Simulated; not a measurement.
# Yb2N2, PBE +U: a self-consistent calculation at fixed positions

Program: an electronic-structure code (development build), plane waves with its own PAW datasets. The cell is strained, with displaced atoms. It was generated, and needn't be a real material.

## Input

Lengths are in Å, energies in eV and positions fractional. Keys for the starting density, mixing and convergence are left out.

```yaml
crystal:
  lattice:
    - [-2.423214, -0.006743, 2.461757]
    - [2.435451, 0.017087, 2.473993]
    - [0.02383, 4.896444, 0.010344]
  atoms:
    - { symbol: Yb, position: [0.018198, 0.054391, 0.979993], spin: 1.0 }
    - { symbol: Yb, position: [0.512649, 0.515494, 0.478953], spin: 1.0 }
    - { symbol: "N", position: [0.954567, 0.988569, 0.511792] }
    - { symbol: "N", position: [0.481213, 0.508681, 0.012375] }
kpoints:
  mp_grid: { grid: [5, 5, 4], shift: [0.0, 0.5, 0.0] }
magnetization:
  spin_polarized: true
scf:
  occupations: { method: fermi_dirac, width: 0.0349 }
hamiltonian:
  pseudopotentials: { kind: paw }
  xc: pbe
  hubbard:
    projectors: all-electron-ortho-atomic
    sites: [{ species: Yb, l: f, u_eff: 2.78 }]
basis:
  ecutwfc: 420
```

## Result

- Free energy: -28361.3552 eV per cell, -7090.3388 eV per atom (its zero depends on the PAW datasets)
- Energy extrapolated to zero smearing: -28361.3492 eV per cell
- Valence electrons: 58
- k-points at the start of the run: 51
- Spin: collinear
- Total spin moment of the cell: about 1.9 μB

Electrons near each atom are the smooth valence density's integral over a sphere (radii in Å: Yb 1.40, N 1.02). The spheres may overlap, only waves up to 11 Å⁻¹ are summed, and the values aren't ionic charges. The spin moments are the program's own, from other spheres that don't overlap.

| Atom | Electrons | Spin moment, μB |
|---|---|---|
| Yb 1 | 22.09 | 0.83 |
| Yb 2 | 22.11 | 0.83 |
| N 3 | 4.81 | 0.08 |
| N 4 | 4.81 | 0.09 |

Long-wave Fourier components of the smooth valence density, as its integral over the cell times exp(-iG·r), in electrons:

| h k l | d, Å | Re | Im |
|---|---|---|---|
| 0 0 1 | 4.896 | 0.02 | -0.15 |
| 0 1 0 | 3.471 | -0.94 | -3.72 |
| 1 0 0 | 3.454 | -0.20 | 0.04 |
| 0 1 1 | 2.845 | 24.6 | -2.39 |
| 1 0 -1 | 2.828 | 24.3 | -8.89 |
| 0 1 -1 | 2.818 | 22.7 | -11.2 |
| 1 0 1 | 2.817 | 24.8 | 0.17 |
| 1 1 0 | 2.468 | 32.4 | -7.55 |
| 0 0 2 | 2.448 | 33.1 | 6.32 |
| 1 -1 0 | 2.429 | 33.4 | 4.52 |
| 1 1 1 | 2.207 | -0.58 | -4.35 |
| 1 1 -1 | 2.200 | -1.33 | -3.85 |
| 1 -1 -1 | 2.185 | 0.05 | 2.68 |
| 1 -1 1 | 2.168 | -0.62 | 2.39 |

This state isn't known to be the ground state.
